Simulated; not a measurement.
# PtOs, a composed functional: a self-consistent calculation at fixed positions

Program: an electronic-structure code (development build), plane waves with its own PAW datasets. The cell is a known structure type with other elements put in, at an estimated volume. It was generated, and needn't be a real material.

## Input

Lengths are in Å, energies in eV and positions fractional. Keys for the starting density, mixing and convergence are left out.

```yaml
crystal:
  lattice:
    - [3.117654, 0.0, 0.0]
    - [0.0, 3.117654, 0.0]
    - [0.0, 0.0, 3.117654]
  atoms:
    - { symbol: Pt, position: [0.5, 0.5, 0.5] }
    - { symbol: Os, position: [0.0, 0.0, 0.0] }
kpoints:
  mp_grid: { grid: [4, 4, 4], shift: [0, 0, 0] }
magnetization:
  spin_polarized: false
scf:
  occupations: { method: fermi_dirac }
hamiltonian:
  pseudopotentials: { kind: paw }
  xc: { preset: r2scan0, exx: 0.235 }
basis:
  ecutwfc: 500
```

## Result

The hybrid ran on the mesh above. Its free energy and density were then corrected to a 6×6×6 mesh, by adding the change that an r2SCAN run showed between the two meshes.

- Free energy: -23925.6372 eV per cell, -11962.8186 eV per atom (its zero depends on the PAW datasets)
- Valence electrons: 34
- k-points at the start of the run: 10
- Spin: not polarised

Electrons near each atom are the smooth valence density's integral over a sphere (radii in Å: Pt 1.40, Os 1.40). The spheres may overlap, only waves up to 11 Å⁻¹ are summed, and the values aren't ionic charges.

| Atom | Electrons |
|---|---|
| Pt 1 | 17.26 |
| Os 2 | 14.76 |

Long-wave Fourier components of the smooth valence density, as its integral over the cell times exp(-iG·r), in electrons:

| h k l | d, Å | Re | Im |
|---|---|---|---|
| 0 0 1 | 3.118 | -1.88 | 0.00 |
| 0 1 0 | 3.118 | -1.88 | 0.00 |
| 1 0 0 | 3.118 | -1.88 | 0.00 |
| 0 1 1 | 2.204 | 13.4 | 0.00 |
| 0 1 -1 | 2.204 | 13.4 | 0.00 |
| 1 0 1 | 2.204 | 13.4 | 0.00 |
| 1 0 -1 | 2.204 | 13.4 | 0.00 |
| 1 1 0 | 2.204 | 13.4 | 0.00 |
| 1 -1 0 | 2.204 | 13.4 | 0.00 |
| 1 1 1 | 1.800 | -1.08 | 0.00 |
| 1 1 -1 | 1.800 | -1.08 | 0.00 |
| 1 -1 1 | 1.800 | -1.08 | 0.00 |
| 1 -1 -1 | 1.800 | -1.08 | 0.00 |
| 0 0 2 | 1.559 | 6.65 | 0.00 |

This state isn't known to be the ground state.
